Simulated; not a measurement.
# LiBa2OsO6, r2SCAN: a self-consistent calculation at fixed positions

Program: an electronic-structure code (development build), plane waves with its own PAW datasets. The cell is strained, with displaced atoms. It was generated, and needn't be a real material.

## Input

Lengths are in Å, energies in eV and positions fractional. Keys for the starting density, mixing and convergence are left out.

```yaml
crystal:
  lattice:
    - [0.090904, 4.141372, 3.952291]
    - [3.994607, 0.117588, 3.925608]
    - [4.104053, 4.224135, 0.008141]
  atoms:
    - { symbol: Li, position: [0.490102, 0.485775, 0.526057] }
    - { symbol: Ba, position: [0.232914, 0.256408, 0.242956] }
    - { symbol: Ba, position: [0.740261, 0.744577, 0.783405] }
    - { symbol: Os, position: [0.003384, 0.987753, 0.980916] }
    - { symbol: O, position: [0.744893, 0.222937, 0.240853] }
    - { symbol: O, position: [0.232588, 0.780736, 0.237297] }
    - { symbol: O, position: [0.248394, 0.779175, 0.733678] }
    - { symbol: O, position: [0.723601, 0.231523, 0.819458] }
    - { symbol: O, position: [0.22349, 0.216145, 0.796749] }
    - { symbol: O, position: [0.735696, 0.755429, 0.24937] }
kpoints:
  mp_grid: { grid: [4, 4, 4], shift: [0.0, 0.0, 0.0] }
magnetization:
  spin_polarized: false
scf:
  occupations: { method: tetrahedron }
  lower_state_search: "off"
hamiltonian:
  pseudopotentials: { kind: paw }
  xc: r2scan
basis:
  ecutwfc: 500
```

## Result

- Free energy: -26948.5815 eV per cell, -2694.8582 eV per atom (its zero depends on the PAW datasets)
- Valence electrons: 75
- k-points at the start of the run: 36
- Spin: not polarised

Electrons near each atom are the smooth valence density's integral over a sphere (radii in Å: Li 1.40, Ba 1.40, Os 1.40, O 0.95). The spheres may overlap, only waves up to 11 Å⁻¹ are summed, and the values aren't ionic charges.

| Atom | Electrons |
|---|---|
| Li 1 | 3.22 |
| Ba 2 | 7.42 |
| Ba 3 | 7.41 |
| Os 4 | 16.13 |
| O 5 | 5.69 |
| O 6 | 5.66 |
| O 7 | 5.76 |
| O 8 | 5.77 |
| O 9 | 5.81 |
| O 10 | 5.68 |

Long-wave Fourier components of the smooth valence density, as the integral over the cell of the density times exp(-iG·r), in electrons:

| h k l | d, Å | Re | Im |
|---|---|---|---|
| 1 1 1 | 4.720 | 10.9 | 2.16 |
| 0 0 1 | 4.708 | 15.3 | 0.70 |
| 1 0 0 | 4.585 | 9.87 | -0.27 |
| 0 1 0 | 4.544 | 13.9 | 0.78 |
| 1 0 1 | 4.120 | 13.2 | 2.17 |
| 0 1 1 | 4.000 | 12.7 | -0.64 |
| 1 1 0 | 3.935 | 13.0 | -0.93 |
| 1 1 2 | 2.943 | 8.38 | 1.63 |
| 2 1 1 | 2.858 | 7.51 | 0.63 |
| 0 1 -1 | 2.833 | 8.50 | -3.23 |
| 1 0 -1 | 2.812 | 6.92 | 1.03 |
| 1 -1 0 | 2.802 | 7.50 | -1.74 |
| 1 2 1 | 2.798 | 7.61 | -0.97 |
| 2 1 2 | 2.506 | 4.50 | 2.62 |

This state isn't known to be the ground state.
